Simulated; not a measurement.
# F6CdPtMn, r2SCAN: a self-consistent calculation at fixed positions

Program: an electronic-structure code (development build), plane waves with its own PAW datasets. The cell is a crystal's, with a point defect. It was generated, and needn't be a real material.

## Input

Lengths are in Å, energies in eV and positions fractional. Keys for the starting density, mixing and convergence are left out.

```yaml
crystal:
  lattice:
    - [5.400995, 0.042188, -0.044822]
    - [-2.663962, 4.603031, 0.001749]
    - [-2.731007, 1.497558, 5.10229]
  atoms:
    - { symbol: F, position: [0.27362, 0.096012, 0.818788] }
    - { symbol: F, position: [0.919941, 0.422491, 0.752784] }
    - { symbol: F, position: [0.646962, 0.768192, 0.746028] }
    - { symbol: F, position: [0.748049, 0.943176, 0.185304] }
    - { symbol: F, position: [0.021754, 0.565924, 0.165838] }
    - { symbol: F, position: [0.39658, 0.247254, 0.214233] }
    - { symbol: Cd, position: [0.490407, 0.513186, 0.474998] }
    - { symbol: Pt, position: [0.952927, 0.014595, 0.964504] }
    - { symbol: Mn, position: [0.282204, 0.858461, 0.608904] }
kpoints:
  mp_grid: { grid: [4, 4, 4], shift: [0.5, 0.0, 0.0] }
magnetization:
  spin_polarized: false
scf:
  occupations: { method: gaussian, width: 0.0593 }
  lower_state_search: "off"
hamiltonian:
  pseudopotentials: { kind: paw }
  xc: r2scan
basis:
  ecutwfc: 500
```

## Result

- Free energy: -29559.3239 eV per cell, -3284.3693 eV per atom (its zero depends on the PAW datasets)
- Energy extrapolated to zero smearing: -29559.3152 eV per cell
- Valence electrons: 95
- k-points at the start of the run: 32
- Spin: not polarised

Electrons near each atom are the smooth valence density's integral over a sphere (radii in Å: F 0.96, Cd 1.40, Pt 1.40, Mn 1.40). The spheres may overlap, only waves up to 11 Å⁻¹ are summed, and the values aren't ionic charges.

| Atom | Electrons |
|---|---|
| F 1 | 6.71 |
| F 2 | 6.73 |
| F 3 | 6.83 |
| F 4 | 6.75 |
| F 5 | 6.64 |
| F 6 | 6.66 |
| Cd 7 | 18.54 |
| Pt 8 | 17.24 |
| Mn 9 | 14.04 |

Long-wave Fourier components of the smooth valence density, as its integral over the cell times exp(-iG·r), in electrons:

| h k l | d, Å | Re | Im |
|---|---|---|---|
| 0 0 1 | 5.086 | -2.32 | 9.46 |
| 1 0 0 | 4.464 | -3.49 | -5.55 |
| 1 -1 -1 | 4.444 | 1.93 | 11.2 |
| 0 1 0 | 4.436 | 5.82 | 7.63 |
| 1 0 -1 | 4.033 | 26.0 | 8.18 |
| 1 -1 0 | 3.942 | 17.5 | -0.63 |
| 0 1 1 | 3.939 | 16.3 | -1.01 |
| 1 -1 -2 | 2.959 | 20.5 | -15.4 |
| 0 1 -1 | 2.955 | 26.0 | -16.9 |
| 1 0 1 | 2.934 | 30.6 | 13.6 |
| 2 -1 -1 | 2.700 | 16.2 | -0.48 |
| 1 1 0 | 2.695 | 7.96 | -4.95 |
| 1 -2 -1 | 2.659 | 19.9 | 6.73 |
| 1 0 -2 | 2.581 | 0.88 | -2.88 |

This state isn't known to be the ground state.
